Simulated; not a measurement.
# K2TiF6, r2SCAN: a self-consistent calculation at fixed positions

Program: an electronic-structure code (development build), plane waves with its own PAW datasets. The cell is strained, with displaced atoms. It was generated, and needn't be a real material.

## Input

Lengths are in Å, energies in eV and positions fractional. Keys for the starting density, mixing and convergence are left out.

```yaml
crystal:
  lattice:
    - [2.927911, 5.109851, -0.020178]
    - [-2.933848, 5.113278, 0.027663]
    - [-0.0389, 0.003513, 4.757889]
  atoms:
    - { symbol: K, position: [0.310244, 0.336082, 0.665229] }
    - { symbol: K, position: [0.662115, 0.631417, 0.304412] }
    - { symbol: Ti, position: [0.984646, 0.99569, 0.01484] }
    - { symbol: F, position: [0.12338, 0.16451, 0.185458] }
    - { symbol: F, position: [0.678863, 0.162937, 0.263966] }
    - { symbol: F, position: [0.140009, 0.714823, 0.2177] }
    - { symbol: F, position: [0.31015, 0.866173, 0.815348] }
    - { symbol: F, position: [0.861866, 0.860059, 0.763455] }
    - { symbol: F, position: [0.827642, 0.302997, 0.762247] }
kpoints:
  mp_grid: { grid: [4, 4, 4], shift: [0.5, 0.0, 0.5] }
magnetization:
  spin_polarized: false
scf:
  occupations: { method: fermi_dirac, width: 0.1316 }
  lower_state_search: "off"
hamiltonian:
  pseudopotentials: { kind: paw }
  xc: r2scan
basis:
  ecutwfc: 500
```

## Result

- Free energy: -10461.3640 eV per cell, -1162.3738 eV per atom (its zero depends on the PAW datasets)
- Energy extrapolated to zero smearing: -10461.3640 eV per cell
- Valence electrons: 72
- k-points at the start of the run: 32
- Spin: not polarised

Electrons near each atom are the smooth valence density's integral over a sphere (radii in Å: K 1.40, Ti 1.40, F 0.96). The spheres may overlap, only waves up to 11 Å⁻¹ are summed, and the values aren't ionic charges.

| Atom | Electrons |
|---|---|
| K 1 | 7.80 |
| K 2 | 7.80 |
| Ti 3 | 12.96 |
| F 4 | 6.79 |
| F 5 | 6.73 |
| F 6 | 6.81 |
| F 7 | 6.74 |
| F 8 | 6.77 |
| F 9 | 6.74 |

Long-wave Fourier components of the smooth valence density, as its integral over the cell times exp(-iG·r), in electrons:

| h k l | d, Å | Re | Im |
|---|---|---|---|
| 1 1 0 | 5.112 | 15.6 | -0.02 |
| 0 1 0 | 5.087 | 12.8 | -1.79 |
| 1 0 0 | 5.082 | 14.0 | 1.40 |
| 0 0 1 | 4.757 | 10.3 | -1.19 |
| 0 1 1 | 3.501 | 14.0 | 3.86 |
| 1 0 -1 | 3.497 | 10.5 | -2.50 |
| 1 1 1 | 3.485 | 9.81 | -5.53 |
| 1 1 -1 | 3.480 | 12.4 | -0.97 |
| 1 0 1 | 3.450 | 13.6 | -2.77 |
| 0 1 -1 | 3.449 | 11.8 | 1.39 |
| 1 2 0 | 2.947 | 7.08 | 3.42 |
| 2 1 0 | 2.945 | 6.86 | 5.92 |
| 1 -1 0 | 2.931 | 6.55 | -1.32 |
| 2 2 0 | 2.556 | -14.6 | 0.59 |

This state isn't known to be the ground state.
